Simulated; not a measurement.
# BaCaCd4O8, a composed functional: a self-consistent calculation at fixed positions

Program: an electronic-structure code (development build), plane waves with its own PAW datasets. The cell is a known structure type with other elements put in, at an estimated volume. It was generated, and needn't be a real material.

## Input

Lengths are in Å, energies in eV and positions fractional. Keys for the starting density, mixing and convergence are left out.

```yaml
crystal:
  lattice:
    - [5.977386, 0.0, 0.0]
    - [-2.988693, 5.176569, 0.0]
    - [0.0, 0.0, 8.515591]
  atoms:
    - { symbol: Ba, position: [0.0, 0.0, 0.0] }
    - { symbol: Ca, position: [0.0, 0.0, 0.5] }
    - { symbol: Cd, position: [0.3333, 0.6667, 0.2364] }
    - { symbol: Cd, position: [0.3333, 0.6667, 0.7636] }
    - { symbol: Cd, position: [0.6667, 0.3333, 0.7636] }
    - { symbol: Cd, position: [0.6667, 0.3333, 0.2364] }
    - { symbol: O, position: [0.3333, 0.6667, 0.0] }
    - { symbol: O, position: [0.6667, 0.3333, 0.0] }
    - { symbol: O, position: [0.3297, 0.0, 0.3092] }
    - { symbol: O, position: [0.0, 0.3297, 0.3092] }
    - { symbol: O, position: [0.6703, 0.6703, 0.3092] }
    - { symbol: O, position: [0.0, 0.6703, 0.6908] }
    - { symbol: O, position: [0.6703, 0.0, 0.6908] }
    - { symbol: O, position: [0.3297, 0.3297, 0.6908] }
kpoints:
  mp_grid: { grid: [4, 4, 2], shift: [0.0, 0.0, 0.0] }
magnetization:
  spin_polarized: false
scf:
  occupations: { method: fermi_dirac }
  lower_state_search: "off"
hamiltonian:
  pseudopotentials: { kind: paw }
  xc: { exchange: b88, correlation: pbe }
basis:
  ecutwfc: 420
```

## Result

- Free energy: -45430.4099 eV per cell, -3245.0293 eV per atom (its zero depends on the PAW datasets)
- Energy extrapolated to zero smearing: -45430.1581 eV per cell
- Valence electrons: 148
- k-points at the start of the run: 14
- Spin: not polarised

Electrons near each atom are the smooth valence density's integral over a sphere (radii in Å: Ba 1.40, Ca 1.40, Cd 1.40, O 0.95). The spheres may overlap, only waves up to 11 Å⁻¹ are summed, and the values aren't ionic charges.

| Atom | Electrons |
|---|---|
| Ba 1 | 7.24 |
| Ca 2 | 8.31 |
| Cd 3 | 19.06 |
| Cd 4 | 19.06 |
| Cd 5 | 19.06 |
| Cd 6 | 19.06 |
| O 7 | 5.56 |
| O 8 | 5.56 |
| O 9 | 5.54 |
| O 10 | 5.54 |
| O 11 | 5.54 |
| O 12 | 5.54 |
| O 13 | 5.54 |
| O 14 | 5.54 |

Long-wave Fourier components of the smooth valence density, as its integral over the cell times exp(-iG·r), in electrons:

| h k l | d, Å | Re | Im |
|---|---|---|---|
| 0 0 1 | 8.516 | 4.68 | 0.00 |
| 1 0 0 | 5.177 | -25.1 | 0.00 |
| 0 1 0 | 5.177 | -25.1 | 0.00 |
| 1 -1 0 | 5.177 | -25.1 | 0.00 |
| 1 0 1 | 4.423 | -9.86 | 0.00 |
| 1 0 -1 | 4.423 | -9.86 | 0.00 |
| 0 1 1 | 4.423 | -9.86 | 0.00 |
| 0 1 -1 | 4.423 | -9.86 | 0.00 |
| 1 -1 1 | 4.423 | -9.87 | 0.00 |
| 1 -1 -1 | 4.423 | -9.87 | 0.00 |
| 0 0 2 | 4.258 | -63.4 | 0.00 |
| 1 0 2 | 3.288 | 32.8 | 0.00 |
| 1 0 -2 | 3.288 | 32.8 | 0.00 |
| 0 1 2 | 3.288 | 32.8 | 0.00 |

This state isn't known to be the ground state.
